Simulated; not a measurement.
# Cu3VSe4, HSE06: a self-consistent calculation at fixed positions

Program: an electronic-structure code (development build), plane waves with its own PAW datasets. The cell is a known structure type with other elements put in, at an estimated volume. It was generated, and needn't be a real material.

## Input

Lengths are in Å, energies in eV and positions fractional. Keys for the starting density, mixing and convergence are left out.

```yaml
crystal:
  lattice:
    - [5.659178, 0.0, 0.0]
    - [0.0, 5.659178, 0.0]
    - [0.0, 0.0, 5.659178]
  atoms:
    - { symbol: Cu, position: [0.5, 0.0, 0.0] }
    - { symbol: Cu, position: [0.0, 0.5, 0.0] }
    - { symbol: Cu, position: [0.0, 0.0, 0.5] }
    - { symbol: V, position: [0.0, 0.0, 0.0] }
    - { symbol: Se, position: [0.2372, 0.2372, 0.2372] }
    - { symbol: Se, position: [0.2372, 0.7628, 0.7628] }
    - { symbol: Se, position: [0.7628, 0.7628, 0.2372] }
    - { symbol: Se, position: [0.7628, 0.2372, 0.7628] }
kpoints:
  mp_grid: { grid: [2, 2, 2], shift: [0, 0, 0] }
magnetization:
  spin_polarized: false
scf:
  occupations: { method: gaussian, width: 0.0271 }
hamiltonian:
  pseudopotentials: { kind: paw }
  xc: hse06
basis:
  ecutwfc: 420
```

## Result

The hybrid ran on the mesh above. Its free energy and density were then corrected to a 3×3×3 mesh, by adding the change that a PBE run showed between the two meshes.

- Free energy: -44670.2749 eV per cell, -5583.7844 eV per atom (its zero depends on the PAW datasets)
- Valence electrons: 134
- k-points at the start of the run: 4
- Spin: not polarised

Electrons near each atom are the smooth valence density's integral over a sphere (radii in Å: Cu 1.40, V 1.40, Se 1.40). The spheres may overlap, only waves up to 11 Å⁻¹ are summed, and the values aren't ionic charges.

| Atom | Electrons |
|---|---|
| Cu 1 | 18.67 |
| Cu 2 | 18.67 |
| Cu 3 | 18.67 |
| V 4 | 12.51 |
| Se 5 | 15.18 |
| Se 6 | 15.18 |
| Se 7 | 15.18 |
| Se 8 | 15.18 |

Long-wave Fourier components of the smooth valence density, as its integral over the cell times exp(-iG·r), in electrons:

| h k l | d, Å | Re | Im |
|---|---|---|---|
| 0 0 1 | 5.659 | 33.2 | 0.00 |
| 0 1 0 | 5.659 | 33.2 | 0.00 |
| 1 0 0 | 5.659 | 33.2 | 0.00 |
| 0 1 1 | 4.002 | -6.07 | 0.00 |
| 0 1 -1 | 4.002 | -6.07 | 0.00 |
| 1 0 1 | 4.002 | -6.07 | 0.00 |
| 1 0 -1 | 4.002 | -6.07 | 0.00 |
| 1 1 0 | 4.002 | -6.07 | 0.00 |
| 1 -1 0 | 4.002 | -6.07 | 0.00 |
| 1 1 1 | 3.267 | -36.6 | 45.3 |
| 1 1 -1 | 3.267 | -36.6 | -45.3 |
| 1 -1 1 | 3.267 | -36.6 | -45.3 |
| 1 -1 -1 | 3.267 | -36.6 | 45.3 |
| 0 0 2 | 2.830 | 9.28 | 0.00 |

This state isn't known to be the ground state.
